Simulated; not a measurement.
# Li2GeCu, HSE06 with spin-orbit coupling: a self-consistent calculation at fixed positions

Program: an electronic-structure code (development build), plane waves with its own PAW datasets. The cell is a known structure type with other elements put in, at an estimated volume. It was generated, and needn't be a real material.

## Input

Lengths are in Å, energies in eV and positions fractional. Keys for the starting density, mixing and convergence are left out.

```yaml
crystal:
  lattice:
    - [0.0, 2.96405, 2.96405]
    - [2.96405, 0.0, 2.96405]
    - [2.96405, 2.96405, 0.0]
  atoms:
    - { symbol: Li, position: [0.5, 0.5, 0.5] }
    - { symbol: Ge, position: [0.0, 0.0, 0.0] }
    - { symbol: Cu, position: [0.75, 0.75, 0.75], spin: 1, spin_axis: [0.70711, 0.70711, 0.0] }
    - { symbol: Li, position: [0.25, 0.25, 0.25] }
kpoints:
  mp_grid: { grid: [3, 3, 3], shift: [0, 0, 0] }
magnetization:
  noncollinear: true
  spin_orbit: true
scf:
  occupations: { method: fermi_dirac }
hamiltonian:
  pseudopotentials: { kind: paw_fr }
  xc: hse06
basis:
  ecutwfc: 420
```

## Result

The hybrid ran on the mesh above. Its free energy and density were then corrected to a 5×5×5 mesh, by adding the change that a PBE run showed between the two meshes.

- Free energy: -11330.0698 eV per cell, -2832.5175 eV per atom (its zero depends on the PAW datasets)
- Valence electrons: 39
- k-points at the start of the run: 12
- Spin: spinor wavefunctions
- Total spin moment of the cell: about (0.2, 0.2, 0.0) μB

Electrons near each atom are the smooth valence density's integral over a sphere (radii in Å: Li 1.40, Ge 1.40, Cu 1.40). The spheres may overlap, only waves up to 11 Å⁻¹ are summed, and the values aren't ionic charges. The spin moments are the program's own, under a smooth weight round each atom that overlaps its neighbours', so an atom can show some of a neighbour's spin and they needn't add up to the total.

| Atom | Electrons | Spin moment (x, y, z), μB |
|---|---|---|
| Li 1 | 2.99 | 0.01, 0.01, 0.00 |
| Ge 2 | 13.17 | 0.09, 0.09, 0.00 |
| Cu 3 | 18.79 | 0.05, 0.05, 0.00 |
| Li 4 | 3.09 | 0.02, 0.02, 0.00 |

Long-wave Fourier components of the smooth valence density, as its integral over the cell times exp(-iG·r), in electrons:

| h k l | d, Å | Re | Im |
|---|---|---|---|
| 0 1 0 | 3.423 | 8.38 | 13.4 |
| 1 0 0 | 3.423 | 8.38 | 13.4 |
| 0 0 1 | 3.423 | 8.37 | 13.4 |
| 1 1 1 | 3.423 | 8.37 | -13.4 |
| 0 1 1 | 2.964 | -4.93 | 0.00 |
| 1 0 1 | 2.964 | -4.93 | 0.00 |
| 1 1 0 | 2.964 | -4.93 | 0.00 |
| 0 1 -1 | 2.096 | 22.4 | 0.00 |
| 1 0 -1 | 2.096 | 22.4 | 0.00 |
| 1 1 2 | 2.096 | 22.4 | 0.00 |
| 1 2 1 | 2.096 | 22.4 | 0.00 |
| 1 -1 0 | 2.096 | 22.4 | 0.00 |
| 2 1 1 | 2.096 | 22.4 | 0.00 |
| 0 2 1 | 1.787 | 5.21 | -8.95 |

This state isn't known to be the ground state.
